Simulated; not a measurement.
# GeC3BPSiNH13, r2SCAN: a self-consistent calculation at fixed positions

Program: an electronic-structure code (development build), plane waves with its own PAW datasets. The system is an isolated atom, molecule or cluster in a periodic box.

## Input

Lengths are in Å, energies in eV and positions fractional. Keys for the starting density, mixing and convergence are left out.

```yaml
crystal:
  lattice:
    - [13.437987, 0.0, 0.0]
    - [0.0, 11.623643, 0.0]
    - [0.0, 0.0, 12.232147]
  atoms:
    - { symbol: Ge, position: [0.436565915, 0.443366452, 0.400256081] }
    - { symbol: C, position: [0.531012395, 0.541098239, 0.471984528] }
    - { symbol: C, position: [0.622356652, 0.497584888, 0.505240733] }
    - { symbol: B, position: [0.704479098, 0.585483829, 0.552848673] }
    - { symbol: P, position: [0.295377384, 0.452898327, 0.479995892] }
    - { symbol: C, position: [0.648525916, 0.371013052, 0.492590017] }
    - { symbol: Si, position: [0.339670393, 0.509952687, 0.639701811] }
    - { symbol: "N", position: [0.51083893, 0.6488018, 0.482097944] }
    - { symbol: H, position: [0.473013737, 0.303724327, 0.421814109] }
    - { symbol: H, position: [0.43578639, 0.455712911, 0.288615174] }
    - { symbol: H, position: [0.737283325, 0.663746052, 0.522178386] }
    - { symbol: H, position: [0.70354986, 0.573982953, 0.658087805] }
    - { symbol: H, position: [0.267187529, 0.569745324, 0.435173167] }
    - { symbol: H, position: [0.649759801, 0.339414926, 0.408688457] }
    - { symbol: H, position: [0.72318038, 0.363043291, 0.52014007] }
    - { symbol: H, position: [0.599699685, 0.31815858, 0.541666654] }
    - { symbol: H, position: [0.262716675, 0.495207055, 0.711384826] }
    - { symbol: H, position: [0.422120648, 0.438303854, 0.676360189] }
    - { symbol: H, position: [0.374245468, 0.622756701, 0.636485862] }
    - { symbol: H, position: [0.561638624, 0.696275673, 0.43416613] }
    - { symbol: H, position: [0.518038181, 0.684616218, 0.562035697] }
kpoints:
  mp_grid: { grid: [1, 1, 1], shift: [0.0, 0.0, 0.0] }
magnetization:
  spin_polarized: false
scf:
  occupations: { method: fermi_dirac }
  lower_state_search: "off"
hamiltonian:
  pseudopotentials: { kind: paw }
  xc: r2scan
basis:
  ecutwfc: 500
```

## Result

- Free energy: -7200.8556 eV per cell, -342.8979 eV per atom (its zero depends on the PAW datasets)
- Energy extrapolated to zero smearing: -7200.8556 eV per cell
- Valence electrons: 56
- k-points at the start of the run: 1
- Spin: not polarised

Electrons near each atom are the smooth valence density's integral over a sphere (radii in Å: Ge 1.40, C 1.06, B 1.15, P 1.39, Si 1.40, N 1.02, H 0.66). The spheres may overlap, only waves up to 11 Å⁻¹ are summed, and the values aren't ionic charges.

| Atom | Electrons |
|---|---|
| Ge 1 | 13.83 |
| C 2 | 4.92 |
| C 3 | 4.48 |
| B 4 | 3.23 |
| P 5 | 4.99 |
| C 6 | 4.68 |
| Si 7 | 4.32 |
| N 8 | 5.67 |
| H 9 | 0.63 |
| H 10 | 0.80 |
| H 11 | 0.89 |
| H 12 | 0.73 |
| H 13 | 0.67 |
| H 14 | 0.87 |
| H 15 | 0.92 |
| H 16 | 0.88 |
| H 17 | 0.80 |
| H 18 | 0.75 |
| H 19 | 0.79 |
| H 20 | 0.90 |
| H 21 | 0.87 |

Long-wave Fourier components of the smooth valence density, as its integral over the cell times exp(-iG·r), in electrons:

| h k l | d, Å | Re | Im |
|---|---|---|---|
| 1 0 0 | 13.438 | -37.9 | -2.42 |
| 0 0 1 | 12.232 | -46.4 | -4.52 |
| 0 1 0 | 11.624 | -44.7 | -2.34 |
| 1 0 1 | 9.046 | 30.0 | 6.00 |
| 1 0 -1 | 9.046 | 33.3 | -7.42 |
| 1 1 0 | 8.791 | 28.2 | 5.82 |
| 1 -1 0 | 8.791 | 31.8 | 2.99 |
| 0 1 1 | 8.426 | 32.3 | 5.23 |
| 0 1 -1 | 8.426 | 40.8 | -2.31 |
| 1 1 1 | 7.139 | -19.1 | -7.02 |
| 1 1 -1 | 7.139 | -27.9 | 3.34 |
| 1 -1 1 | 7.139 | -27.5 | -7.23 |
| 1 -1 -1 | 7.139 | -24.3 | 5.34 |
| 2 0 0 | 6.719 | 8.17 | 3.29 |

This state isn't known to be the ground state.
